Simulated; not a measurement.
# Sn4Ce2Li2, r2SCAN with spin-orbit coupling: a self-consistent calculation at fixed positions

Program: an electronic-structure code (development build), plane waves with its own PAW datasets. The cell is strained, with displaced atoms. It was generated, and needn't be a real material.

## Input

Lengths are in Å, energies in eV and positions fractional. Keys for the starting density, mixing and convergence are left out.

```yaml
crystal:
  lattice:
    - [4.289403, 0.009131, -0.056859]
    - [2.126143, -8.803106, -0.019296]
    - [0.057869, 0.004574, -4.307999]
  atoms:
    - { symbol: Sn, position: [0.482957, 0.085981, 0.786148] }
    - { symbol: Sn, position: [0.546789, 0.932882, 0.300941] }
    - { symbol: Ce, position: [0.041743, 0.821532, 0.742904] }
    - { symbol: Ce, position: [0.8812, 0.177712, 0.225764] }
    - { symbol: Sn, position: [0.811853, 0.513128, 0.694514] }
    - { symbol: Sn, position: [0.244345, 0.519261, 0.255952] }
    - { symbol: Li, position: [0.345129, 0.398307, 0.782649] }
    - { symbol: Li, position: [0.672959, 0.634446, 0.308518] }
kpoints:
  mp_grid: { grid: [4, 2, 4], shift: [0.5, 0.5, 0.0] }
magnetization:
  noncollinear: true
  spin_orbit: true
scf:
  occupations: { method: fermi_dirac }
hamiltonian:
  pseudopotentials: { kind: paw_fr }
  xc: r2scan
basis:
  ecutwfc: 500
```

## Result

- Free energy: -37673.5379 eV per cell, -4709.1922 eV per atom (its zero depends on the PAW datasets)
- Energy extrapolated to zero smearing: -37673.3507 eV per cell
- Valence electrons: 86
- k-points at the start of the run: 16
- Spin: spinor wavefunctions, with every site's spin moment under 0.01 μB

Electrons near each atom are the smooth valence density's integral over a sphere (radii in Å: Sn 1.40, Ce 1.40, Li 1.40). The spheres may overlap, only waves up to 11 Å⁻¹ are summed, and the values aren't ionic charges.

| Atom | Electrons |
|---|---|
| Sn 1 | 12.79 |
| Sn 2 | 12.81 |
| Ce 3 | 9.41 |
| Ce 4 | 9.42 |
| Sn 5 | 12.63 |
| Sn 6 | 12.59 |
| Li 7 | 3.52 |
| Li 8 | 3.93 |

Long-wave Fourier components of the smooth valence density, as the integral over the cell of the density times exp(-iG·r), in electrons:

| h k l | d, Å | Re | Im |
|---|---|---|---|
| 0 1 0 | 8.808 | 2.31 | 1.73 |
| 0 2 0 | 4.404 | 24.1 | -5.87 |
| 0 0 1 | 4.307 | -4.51 | -0.17 |
| 1 0 0 | 4.171 | -6.22 | 4.27 |
| 1 1 0 | 4.162 | -13.1 | 7.07 |
| 0 1 -1 | 3.872 | 2.76 | -4.71 |
| 0 1 1 | 3.866 | 3.79 | -4.98 |
| 1 -1 0 | 3.470 | -15.0 | 0.88 |
| 1 2 0 | 3.456 | -8.51 | 0.34 |
| 0 2 -1 | 3.082 | -5.61 | -1.66 |
| 0 2 1 | 3.076 | -2.56 | -3.95 |
| 1 0 1 | 3.036 | -5.07 | -0.64 |
| 1 1 1 | 3.032 | 5.13 | -0.48 |
| 1 0 -1 | 2.957 | 4.97 | -6.62 |

A later search on this cell and these settings reached a lower state, so the state above isn't the ground state. An open f shell has many self-consistent states, and a run often ends in a higher one.
